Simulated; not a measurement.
# AgLa2Sb4, r2SCAN: a self-consistent calculation at fixed positions

Program: an electronic-structure code (development build), plane waves with its own PAW datasets. The cell is a crystal's, with a point defect. It was generated, and needn't be a real material.

## Input

Lengths are in Å, energies in eV and positions fractional. Keys for the starting density, mixing and convergence are left out.

```yaml
crystal:
  lattice:
    - [4.385884, -0.112972, -0.069089]
    - [-0.112972, 4.287646, 0.243318]
    - [-0.170971, 0.602127, 11.28886]
  atoms:
    - { symbol: Ag, position: [0.741437, 0.248834, 0.999362] }
    - { symbol: La, position: [0.247304, 0.249373, 0.769745] }
    - { symbol: La, position: [0.747235, 0.760859, 0.23899] }
    - { symbol: Sb, position: [0.247416, 0.251791, 0.324976] }
    - { symbol: Sb, position: [0.74978, 0.751057, 0.675095] }
    - { symbol: Sb, position: [0.752682, 0.260283, 0.502184] }
    - { symbol: Sb, position: [0.251712, 0.759078, 0.497745] }
kpoints:
  mp_grid: { grid: [4, 4, 2], shift: [0.5, 0.5, 0.5] }
magnetization:
  spin_polarized: false
scf:
  occupations: { method: fermi_dirac, width: 0.0358 }
  lower_state_search: "off"
hamiltonian:
  pseudopotentials: { kind: paw }
  xc: r2scan
basis:
  ecutwfc: 500
```

## Result

- Free energy: -46128.8266 eV per cell, -6589.8324 eV per atom (its zero depends on the PAW datasets)
- Energy extrapolated to zero smearing: -46128.8127 eV per cell
- Valence electrons: 101
- k-points at the start of the run: 16
- Spin: not polarised

Electrons near each atom are the smooth valence density's integral over a sphere (radii in Å: Ag 1.40, La 1.40, Sb 1.40). The spheres may overlap, only waves up to 11 Å⁻¹ are summed, and the values aren't ionic charges.

| Atom | Electrons |
|---|---|
| Ag 1 | 17.97 |
| La 2 | 8.18 |
| La 3 | 8.21 |
| Sb 4 | 13.37 |
| Sb 5 | 13.35 |
| Sb 6 | 13.23 |
| Sb 7 | 13.25 |

Long-wave Fourier components of the smooth valence density, as its integral over the cell times exp(-iG·r), in electrons:

| h k l | d, Å | Re | Im |
|---|---|---|---|
| 0 0 1 | 11.233 | -21.3 | 0.01 |
| 0 0 2 | 5.617 | 11.5 | 1.00 |
| 1 0 0 | 4.380 | -0.60 | 15.6 |
| 0 1 0 | 4.265 | 0.39 | -15.4 |
| 0 1 1 | 4.139 | -7.13 | -15.8 |
| 1 0 -1 | 4.118 | 7.17 | 14.8 |
| 1 0 1 | 4.045 | -9.10 | 14.8 |
| 0 1 -1 | 3.851 | 7.86 | -14.9 |
| 0 0 3 | 3.744 | 11.5 | 0.39 |
| 0 1 2 | 3.590 | 17.5 | -14.4 |
| 1 0 -2 | 3.499 | -19.1 | 13.7 |
| 1 0 2 | 3.410 | 17.2 | 13.8 |
| 0 1 -2 | 3.232 | -16.6 | -13.2 |
| 1 -1 0 | 3.134 | -4.49 | -0.70 |

This state isn't known to be the ground state.
